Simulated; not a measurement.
# Sr2RhO4, PBE +U: a self-consistent calculation at fixed positions

Program: an electronic-structure code (development build), plane waves with its own PAW datasets. The cell is a known structure type with other elements put in, at an estimated volume. It was generated, and needn't be a real material.

## Input

Lengths are in Å, energies in eV and positions fractional. Keys for the starting density, mixing and convergence are left out.

```yaml
crystal:
  lattice:
    - [0.0, 3.925777, 0.0]
    - [3.925777, 0.0, 0.0]
    - [1.962889, 1.962889, -6.440871]
  atoms:
    - { symbol: Sr, position: [0.3538, 0.3538, 0.2924] }
    - { symbol: Sr, position: [0.6462, 0.6462, 0.7076] }
    - { symbol: Rh, position: [0.0, 0.0, 0.0], spin: 1.0 }
    - { symbol: O, position: [0.5, 0.0, 0.0] }
    - { symbol: O, position: [0.0, 0.5, 0.0] }
    - { symbol: O, position: [0.163, 0.163, 0.674] }
    - { symbol: O, position: [0.837, 0.837, 0.326] }
kpoints:
  mp_grid: { grid: [5, 5, 3], shift: [0.0, 0.0, 0.5] }
magnetization:
  spin_polarized: true
scf:
  occupations: { method: gaussian, width: 0.0351 }
hamiltonian:
  pseudopotentials: { kind: paw }
  xc: pbe
  hubbard:
    sites: [{ species: Rh, l: d, u_eff: 2.19 }]
    projectors: all-electron-ortho-atomic
basis:
  ecutwfc: 420
```

## Result

- Free energy: -15763.2445 eV per cell, -2251.8921 eV per atom (its zero depends on the PAW datasets)
- Energy extrapolated to zero smearing: -15763.2421 eV per cell
- Valence electrons: 61
- k-points at the start of the run: 24
- Spin: collinear
- Total spin moment of the cell: about 1.1 μB

Electrons near each atom are the smooth valence density's integral over a sphere (radii in Å: Sr 1.40, Rh 1.40, O 0.95). The spheres may overlap, only waves up to 11 Å⁻¹ are summed, and the values aren't ionic charges. The spin moments are the program's own, from other spheres that don't overlap.

| Atom | Electrons | Spin moment, μB |
|---|---|---|
| Sr 1 | 8.06 | 0.00 |
| Sr 2 | 8.06 | 0.00 |
| Rh 3 | 16.80 | 0.51 |
| O 4 | 5.71 | 0.18 |
| O 5 | 5.71 | 0.18 |
| O 6 | 5.59 | 0.01 |
| O 7 | 5.59 | 0.01 |

Eigenvalues of the Hubbard occupation matrices (spin up; spin down):

- Rh 3 4d: 0.46 0.51 0.99 0.99 0.99; 0.43 0.49 0.79 0.84 0.85

Long-wave Fourier components of the smooth valence density, as its integral over the cell times exp(-iG·r), in electrons:

| h k l | d, Å | Re | Im |
|---|---|---|---|
| 0 0 1 | 6.441 | 16.9 | 0.00 |
| 0 1 0 | 3.755 | 10.4 | 0.00 |
| 0 1 1 | 3.755 | 10.4 | 0.00 |
| 1 0 1 | 3.755 | 10.4 | 0.00 |
| 1 0 0 | 3.755 | 10.4 | 0.00 |
| 0 0 2 | 3.220 | 6.18 | 0.00 |
| 0 1 -1 | 2.897 | 9.58 | 0.00 |
| 1 0 2 | 2.897 | 9.58 | 0.00 |
| 1 0 -1 | 2.897 | 9.58 | 0.00 |
| 0 1 2 | 2.897 | 9.58 | 0.00 |
| 1 1 1 | 2.776 | 18.4 | 0.00 |
| 1 -1 0 | 2.776 | 18.4 | 0.00 |
| 1 1 0 | 2.549 | -4.54 | 0.00 |
| 1 -1 1 | 2.549 | -4.54 | 0.00 |

A later search on this cell and these settings reached a state 1.2 meV per atom lower, so the state above isn't the ground state.
